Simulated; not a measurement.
# VRbF3, a composed functional: a self-consistent calculation at fixed positions

Program: an electronic-structure code (development build), plane waves with its own PAW datasets. The cell is a known structure type with other elements put in, at an estimated volume. It was generated, and needn't be a real material.

## Input

Lengths are in Å, energies in eV and positions fractional. Keys for the starting density, mixing and convergence are left out.

```yaml
crystal:
  lattice:
    - [4.327907, 0.0, 0.0]
    - [0.0, 4.327907, 0.0]
    - [0.0, 0.0, 4.327907]
  atoms:
    - { symbol: V, position: [0.0, 0.0, 0.0], spin: 2.0 }
    - { symbol: Rb, position: [0.5, 0.5, 0.5] }
    - { symbol: F, position: [0.5, 0.0, 0.0] }
    - { symbol: F, position: [0.0, 0.5, 0.0] }
    - { symbol: F, position: [0.0, 0.0, 0.5] }
kpoints:
  mp_grid: { grid: [4, 4, 4], shift: [0, 0, 0] }
magnetization:
  spin_polarized: true
scf:
  occupations: { method: fermi_dirac }
hamiltonian:
  pseudopotentials: { kind: paw }
  xc:
    exchange: pbe
    correlation: pbe
    exx: { coeff: 0.271, omega: 0.313 }
basis:
  ecutwfc: 420
```

## Result

- Free energy: -8612.0245 eV per cell, -1722.4049 eV per atom (its zero depends on the PAW datasets)
- Energy extrapolated to zero smearing: -8612.0245 eV per cell
- Valence electrons: 43
- k-points at the start of the run: 10
- Spin: collinear
- Total spin moment of the cell: about 3.0 μB

Electrons near each atom are the smooth valence density's integral over a sphere (radii in Å: V 1.40, Rb 1.40, F 0.96). The spheres may overlap, only waves up to 11 Å⁻¹ are summed, and the values aren't ionic charges. The spin moments are the program's own, from other spheres that don't overlap.

| Atom | Electrons | Spin moment, μB |
|---|---|---|
| V 1 | 11.90 | 2.36 |
| Rb 2 | 7.46 | 0.00 |
| F 3 | 6.75 | 0.02 |
| F 4 | 6.75 | 0.02 |
| F 5 | 6.75 | 0.02 |

Long-wave Fourier components of the smooth valence density, as its integral over the cell times exp(-iG·r), in electrons:

| h k l | d, Å | Re | Im |
|---|---|---|---|
| 0 0 1 | 4.328 | 10.5 | 0.00 |
| 0 1 0 | 4.328 | 10.5 | 0.00 |
| 1 0 0 | 4.328 | 10.5 | 0.00 |
| 0 1 1 | 3.060 | 7.12 | 0.00 |
| 0 1 -1 | 3.060 | 7.12 | 0.00 |
| 1 0 1 | 3.060 | 7.12 | 0.00 |
| 1 0 -1 | 3.060 | 7.12 | 0.00 |
| 1 1 0 | 3.060 | 7.12 | 0.00 |
| 1 -1 0 | 3.060 | 7.12 | 0.00 |
| 1 1 1 | 2.499 | -10.6 | 0.00 |
| 1 1 -1 | 2.499 | -10.6 | 0.00 |
| 1 -1 1 | 2.499 | -10.6 | 0.00 |
| 1 -1 -1 | 2.499 | -10.6 | 0.00 |
| 0 0 2 | 2.164 | 21.7 | 0.00 |

This state isn't known to be the ground state.
